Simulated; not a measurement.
# Cd2Ti2S6, a composed functional: a self-consistent calculation at fixed positions

Program: an electronic-structure code (development build), plane waves with its own PAW datasets. The cell is a known structure type with other elements put in, at an estimated volume. It was generated, and needn't be a real material.

## Input

Lengths are in Å, energies in eV and positions fractional. Keys for the starting density, mixing and convergence are left out.

```yaml
crystal:
  lattice:
    - [2.858835, -2.107719, -5.252413]
    - [0.0, 3.551815, -5.252413]
    - [4.172572, 2.107719, 5.252413]
  atoms:
    - { symbol: Cd, position: [0.342, 0.342, 0.026] }
    - { symbol: Cd, position: [0.658, 0.658, 0.974] }
    - { symbol: Ti, position: [0.156, 0.156, 0.468] }
    - { symbol: Ti, position: [0.844, 0.844, 0.532] }
    - { symbol: S, position: [0.54, 0.97, 0.77] }
    - { symbol: S, position: [0.26, 0.54, 0.77] }
    - { symbol: S, position: [0.97, 0.26, 0.77] }
    - { symbol: S, position: [0.46, 0.03, 0.23] }
    - { symbol: S, position: [0.74, 0.46, 0.23] }
    - { symbol: S, position: [0.03, 0.74, 0.23] }
kpoints:
  mp_grid: { grid: [2, 2, 2], shift: [0, 0, 0] }
magnetization:
  spin_polarized: false
scf:
  occupations: { method: fermi_dirac }
hamiltonian:
  pseudopotentials: { kind: paw }
  xc:
    exchange: pbe
    correlation: pbe
    exx: { coeff: 0.2, omega: 0.287 }
basis:
  ecutwfc: 420
```

## Result

The hybrid ran on the mesh above. Its free energy and density were then corrected to a 4×4×3 mesh, by adding the change that a PBE run showed between the two meshes.

- Free energy: -26932.9437 eV per cell, -2693.2944 eV per atom (its zero depends on the PAW datasets)
- Valence electrons: 100
- k-points at the start of the run: 4
- Spin: not polarised

Electrons near each atom are the smooth valence density's integral over a sphere (radii in Å: Cd 1.40, Ti 1.40, S 1.32). The spheres may overlap, only waves up to 11 Å⁻¹ are summed, and the values aren't ionic charges.

| Atom | Electrons |
|---|---|
| Cd 1 | 19.09 |
| Cd 2 | 19.09 |
| Ti 3 | 10.45 |
| Ti 4 | 10.45 |
| S 5 | 5.40 |
| S 6 | 5.40 |
| S 7 | 5.40 |
| S 8 | 5.40 |
| S 9 | 5.40 |
| S 10 | 5.40 |

Long-wave Fourier components of the smooth valence density, as its integral over the cell times exp(-iG·r), in electrons:

| h k l | d, Å | Re | Im |
|---|---|---|---|
| 0 0 1 | 6.003 | 18.8 | 0.00 |
| 1 0 0 | 5.252 | -8.47 | 0.00 |
| 0 1 0 | 5.252 | -8.47 | 0.00 |
| 1 1 -1 | 5.252 | -8.47 | 0.00 |
| 1 0 -1 | 4.688 | -25.2 | 0.00 |
| 1 1 0 | 4.688 | -25.2 | 0.00 |
| 0 1 -1 | 4.688 | -25.2 | 0.00 |
| 0 1 1 | 3.482 | -27.2 | 0.00 |
| 1 0 1 | 3.482 | -27.2 | 0.00 |
| 1 1 -2 | 3.482 | -27.2 | 0.00 |
| 1 -1 0 | 3.170 | 34.9 | 0.00 |
| 2 1 -1 | 3.170 | 34.9 | 0.00 |
| 1 2 -1 | 3.170 | 34.9 | 0.00 |
| 1 0 -2 | 3.012 | -4.45 | 0.00 |

This state isn't known to be the ground state.
